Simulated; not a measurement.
# AuPd, PBE0: a self-consistent calculation at fixed positions

Program: an electronic-structure code (development build), plane waves with its own PAW datasets. The cell is a known structure type with other elements put in, then strained and with its atoms displaced. It was generated, and needn't be a real material.

## Input

Lengths are in Å, energies in eV and positions fractional. Keys for the starting density, mixing and convergence are left out.

```yaml
crystal:
  lattice:
    - [2.786489, -4.9e-05, 0.004487]
    - [-4.9e-05, 2.814846, 0.007375]
    - [0.005489, 0.009022, 3.42125]
  atoms:
    - { symbol: Au, position: [0.027347, 0.970914, 0.947265] }
    - { symbol: Pd, position: [0.462332, 0.503175, 0.477928] }
kpoints:
  mp_grid: { grid: [4, 4, 4], shift: [0, 0, 0] }
magnetization:
  spin_polarized: false
scf:
  occupations: { method: fermi_dirac }
hamiltonian:
  pseudopotentials: { kind: paw }
  xc: pbe0
basis:
  ecutwfc: 420
```

## Result

The hybrid ran on the mesh above. Its free energy and density were then corrected to a 6×6×5 mesh, by adding the change that a PBE run showed between the two meshes.

- Free energy: -20123.1270 eV per cell, -10061.5635 eV per atom (its zero depends on the PAW datasets)
- Valence electrons: 37
- k-points at the start of the run: 36
- Spin: not polarised

Electrons near each atom are the smooth valence density's integral over a sphere (radii in Å: Au 1.40, Pd 1.40). The spheres may overlap, only waves up to 11 Å⁻¹ are summed, and the values aren't ionic charges.

| Atom | Electrons |
|---|---|
| Au 1 | 18.35 |
| Pd 2 | 17.89 |

Long-wave Fourier components of the smooth valence density, as its integral over the cell times exp(-iG·r), in electrons:

| h k l | d, Å | Re | Im |
|---|---|---|---|
| 0 0 1 | 3.421 | -0.44 | 2.45 |
| 0 1 0 | 2.815 | -0.24 | 2.23 |
| 1 0 0 | 2.787 | 0.09 | -4.47 |
| 0 1 1 | 2.179 | 15.4 | 4.97 |
| 0 1 -1 | 2.168 | 16.2 | -2.50 |
| 1 0 1 | 2.164 | 15.7 | 4.33 |
| 1 0 -1 | 2.157 | 15.2 | -3.03 |
| 1 -1 0 | 1.980 | 13.6 | -0.56 |
| 1 1 0 | 1.980 | 14.1 | 1.65 |
| 1 1 1 | 1.718 | -0.39 | -0.22 |
| 1 -1 -1 | 1.715 | -1.59 | -4.00 |
| 1 -1 1 | 1.713 | -0.01 | -2.31 |
| 0 0 2 | 1.711 | 9.58 | 4.76 |
| 1 1 -1 | 1.709 | -0.69 | -2.09 |

This state isn't known to be the ground state.
